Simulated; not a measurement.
# Sn4Ga2Nb10, a composed functional +U: a self-consistent calculation at fixed positions

Program: an electronic-structure code (development build), plane waves with its own PAW datasets. The cell is a crystal's, with a point defect. It was generated, and needn't be a real material.

## Input

Lengths are in Å, energies in eV and positions fractional. Keys for the starting density, mixing and convergence are left out.

```yaml
crystal:
  lattice:
    - [0.026048, -0.038234, 5.385979]
    - [5.495006, -5.363732, 2.758712]
    - [5.265396, 5.16017, -2.705448]
  atoms:
    - { symbol: Sn, position: [0.656587, 0.516841, 0.84162] }
    - { symbol: Sn, position: [0.181167, 0.171653, 0.520135] }
    - { symbol: Sn, position: [0.292651, 0.493577, 0.159028] }
    - { symbol: Ga, position: [0.825019, 0.828313, 0.503846] }
    - { symbol: Sn, position: [0.262844, 0.010036, 0.027902] }
    - { symbol: Ga, position: [0.78084, 0.989001, 0.000643] }
    - { symbol: Nb, position: [0.745334, 0.515277, 0.492698] }
    - { symbol: Nb, position: [0.240898, 0.51716, 0.497864] }
    - { symbol: Nb, position: [0.192792, 0.871228, 0.292799] }
    - { symbol: Nb, position: [0.056703, 0.710165, 0.857905] }
    - { symbol: Nb, position: [0.79596, 0.153728, 0.713513] }
    - { symbol: Nb, position: [0.903972, 0.322902, 0.131059] }
    - { symbol: Nb, position: [0.250913, 0.307391, 0.833852] }
    - { symbol: Nb, position: [0.415353, 0.861432, 0.681445] }
    - { symbol: Nb, position: [0.701557, 0.700792, 0.171933] }
    - { symbol: Nb, position: [0.564427, 0.131469, 0.308835] }
kpoints:
  mp_grid: { grid: [4, 3, 3], shift: [0.5, 0.0, 0.0] }
magnetization:
  spin_polarized: false
scf:
  occupations: { method: fermi_dirac }
  lower_state_search: "off"
hamiltonian:
  pseudopotentials: { kind: paw }
  xc: { exchange: rpbe, correlation: pbe }
  hubbard:
    projectors: all-electron-ortho-atomic
    sites: [{ species: Nb, l: d, u_eff: 2.9 }]
basis:
  ecutwfc: 420
```

## Result

- Free energy: -77265.4304 eV per cell, -4829.0894 eV per atom (its zero depends on the PAW datasets)
- Energy extrapolated to zero smearing: -77265.2639 eV per cell
- Valence electrons: 212
- k-points at the start of the run: 18
- Spin: not polarised

Electrons near each atom are the smooth valence density's integral over a sphere (radii in Å: Sn 1.40, Ga 1.40, Nb 1.40). The spheres may overlap, only waves up to 11 Å⁻¹ are summed, and the values aren't ionic charges.

| Atom | Electrons |
|---|---|
| Sn 1 | 12.66 |
| Sn 2 | 12.68 |
| Sn 3 | 12.61 |
| Ga 4 | 12.37 |
| Sn 5 | 12.78 |
| Ga 6 | 12.44 |
| Nb 7 | 11.39 |
| Nb 8 | 11.40 |
| Nb 9 | 11.36 |
| Nb 10 | 11.26 |
| Nb 11 | 11.22 |
| Nb 12 | 11.33 |
| Nb 13 | 11.32 |
| Nb 14 | 11.23 |
| Nb 15 | 11.32 |
| Nb 16 | 11.25 |

Eigenvalues of the Hubbard occupation matrices (for one spin):

- Nb 7 4d: 0.32 0.37 0.39 0.50 0.58
- Nb 8 4d: 0.35 0.39 0.41 0.47 0.55
- Nb 9 4d: 0.28 0.37 0.44 0.54 0.58
- Nb 10 4d: 0.34 0.40 0.42 0.49 0.55
- Nb 11 4d: 0.30 0.35 0.47 0.53 0.54
- Nb 12 4d: 0.35 0.41 0.43 0.50 0.54
- Nb 13 4d: 0.34 0.39 0.47 0.48 0.53
- Nb 14 4d: 0.34 0.40 0.41 0.49 0.52
- Nb 15 4d: 0.33 0.37 0.48 0.48 0.52
- Nb 16 4d: 0.35 0.36 0.40 0.50 0.58

Long-wave Fourier components of the smooth valence density, as its integral over the cell times exp(-iG·r), in electrons:

| h k l | d, Å | Re | Im |
|---|---|---|---|
| 0 1 0 | 7.653 | 2.42 | 3.02 |
| 0 0 1 | 7.366 | 2.11 | -0.93 |
| 0 1 1 | 5.377 | 6.79 | -3.74 |
| 0 1 -1 | 5.240 | 0.21 | -1.31 |
| 1 1 0 | 4.833 | -7.09 | -2.03 |
| 1 1 -1 | 4.818 | 3.72 | -2.35 |
| 1 0 -1 | 4.797 | 5.15 | -0.65 |
| 1 0 0 | 4.762 | 5.27 | -0.86 |
| 0 2 0 | 3.826 | 13.3 | -0.35 |
| 0 0 2 | 3.683 | 9.89 | -5.23 |
| 1 2 0 | 3.635 | -6.69 | 2.37 |
| 1 2 -1 | 3.607 | 6.55 | 6.31 |
| 1 -1 -1 | 3.581 | -2.49 | -1.31 |
| 1 1 1 | 3.549 | 10.7 | 2.06 |

This state isn't known to be the ground state.
